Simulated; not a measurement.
# Tb2B6Re2, r2SCAN: a self-consistent calculation at fixed positions

Program: an electronic-structure code (development build), plane waves with its own PAW datasets. The cell is a known structure type with other elements put in, then strained and with its atoms displaced. It was generated, and needn't be a real material.

## Input

Lengths are in Å, energies in eV and positions fractional. Keys for the starting density, mixing and convergence are left out.

```yaml
crystal:
  lattice:
    - [5.113244, 0.001423, 0.005377]
    - [-2.55539, 4.42664, -0.004539]
    - [0.00539, -0.002141, 5.120823]
  atoms:
    - { symbol: Tb, position: [0.37686, 0.677123, 0.236836] }
    - { symbol: Tb, position: [0.722725, 0.344725, 0.768752] }
    - { symbol: B, position: [0.795185, 0.597622, 0.270047] }
    - { symbol: B, position: [0.214714, 0.75081, 0.773103] }
    - { symbol: B, position: [0.419749, 0.170354, 0.243982] }
    - { symbol: B, position: [0.239649, 0.432798, 0.760982] }
    - { symbol: B, position: [0.771954, 0.240571, 0.233353] }
    - { symbol: B, position: [0.518937, 0.766789, 0.754936] }
    - { symbol: Re, position: [0.030624, 0.971612, 0.006849] }
    - { symbol: Re, position: [0.998275, 0.965763, 0.518442] }
kpoints:
  mp_grid: { grid: [4, 4, 4], shift: [0.0, 0.0, 0.0] }
magnetization:
  spin_polarized: false
scf:
  occupations: { method: cold, width: 0.0232 }
hamiltonian:
  pseudopotentials: { kind: paw }
  xc: r2scan
basis:
  ecutwfc: 500
```

## Result

- Free energy: -42604.9402 eV per cell, -4260.4940 eV per atom (its zero depends on the PAW datasets)
- Energy extrapolated to zero smearing: -42604.9402 eV per cell
- Valence electrons: 86
- k-points at the start of the run: 36
- Spin: not polarised

Electrons near each atom are the smooth valence density's integral over a sphere (radii in Å: Tb 1.40, B 1.15, Re 1.40). The spheres may overlap, only waves up to 11 Å⁻¹ are summed, and the values aren't ionic charges.

| Atom | Electrons |
|---|---|
| Tb 1 | 17.11 |
| Tb 2 | 17.10 |
| B 3 | 3.29 |
| B 4 | 3.63 |
| B 5 | 3.24 |
| B 6 | 3.31 |
| B 7 | 3.09 |
| B 8 | 3.44 |
| Re 9 | 14.12 |
| Re 10 | 13.99 |

Long-wave Fourier components of the smooth valence density, as its integral over the cell times exp(-iG·r), in electrons:

| h k l | d, Å | Re | Im |
|---|---|---|---|
| 0 0 1 | 5.121 | 3.84 | 0.88 |
| 1 0 0 | 4.429 | 6.67 | 1.35 |
| 0 1 0 | 4.427 | 4.94 | 6.09 |
| 1 -1 0 | 4.427 | 3.48 | -2.62 |
| 1 -1 1 | 3.353 | 12.7 | -5.64 |
| 1 0 1 | 3.352 | -16.9 | 5.51 |
| 0 1 -1 | 3.350 | -17.7 | 1.03 |
| 0 1 1 | 3.348 | 15.6 | -2.49 |
| 1 0 -1 | 3.348 | 14.5 | -8.67 |
| 1 -1 -1 | 3.345 | -17.2 | 3.13 |
| 0 0 2 | 2.560 | -12.8 | -0.97 |
| 1 1 0 | 2.557 | 31.5 | -6.10 |
| 2 -1 0 | 2.557 | 30.0 | -16.0 |
| 1 -2 0 | 2.556 | 31.5 | -10.4 |

This state isn't known to be the ground state.
